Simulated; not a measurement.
# SnLa2, a composed functional: a self-consistent calculation at fixed positions

Program: an electronic-structure code (development build), plane waves with its own PAW datasets. The system is an isolated atom, molecule or cluster in a periodic box.

## Input

Lengths are in Å, energies in eV and positions fractional. Keys for the starting density, mixing and convergence are left out.

```yaml
crystal:
  lattice:
    - [10.649128, 0.0, 0.0]
    - [0.0, 11.697479, 0.0]
    - [0.0, 0.0, 12.473572]
  atoms:
    - { symbol: Sn, position: [0.553749818, 0.601431592, 0.459818625], spin: 0.6667 }
    - { symbol: La, position: [0.433490616, 0.558230695, 0.649809281], spin: 0.6667 }
    - { symbol: La, position: [0.566509384, 0.398568408, 0.350190719], spin: 0.6667 }
kpoints:
  mp_grid: { grid: [1, 1, 1], shift: [0.0, 0.0, 0.0] }
magnetization:
  spin_polarized: true
scf:
  occupations: { method: fermi_dirac }
hamiltonian:
  pseudopotentials: { kind: paw }
  xc: { exchange: { rpbe: 0.13, b88: 0.87 }, correlation: lyp }
basis:
  ecutwfc: 420
```

## Result

- Free energy: -18568.6145 eV per cell, -6189.5382 eV per atom (its zero depends on the PAW datasets)
- Energy extrapolated to zero smearing: -18568.5088 eV per cell
- Valence electrons: 36
- k-points at the start of the run: 1
- Spin: collinear, with every site's spin moment under 0.01 μB

Electrons near each atom are the smooth valence density's integral over a sphere (radii in Å: Sn 1.40, La 1.40). The spheres may overlap, only waves up to 11 Å⁻¹ are summed, and the values aren't ionic charges.

| Atom | Electrons |
|---|---|
| Sn 1 | 12.46 |
| La 2 | 8.22 |
| La 3 | 8.21 |

Long-wave Fourier components of the smooth valence density, as its integral over the cell times exp(-iG·r), in electrons:

| h k l | d, Å | Re | Im |
|---|---|---|---|
| 0 0 1 | 12.474 | -25.3 | -3.46 |
| 0 1 0 | 11.697 | -28.3 | 5.85 |
| 1 0 0 | 10.649 | -30.7 | 4.52 |
| 0 1 1 | 8.533 | 14.9 | -4.61 |
| 0 1 -1 | 8.533 | 24.8 | -8.03 |
| 1 0 1 | 8.099 | 28.8 | -1.12 |
| 1 0 -1 | 8.099 | 15.0 | -7.30 |
| 1 1 0 | 7.875 | 25.0 | -8.38 |
| 1 -1 0 | 7.875 | 23.4 | 2.34 |
| 1 1 1 | 6.659 | -18.2 | 7.11 |
| 1 1 -1 | 6.659 | -15.2 | 10.4 |
| 1 -1 1 | 6.659 | -27.4 | -4.27 |
| 1 -1 -1 | 6.659 | -8.11 | -1.19 |
| 0 0 2 | 6.237 | 6.10 | 5.93 |

This state isn't known to be the ground state.
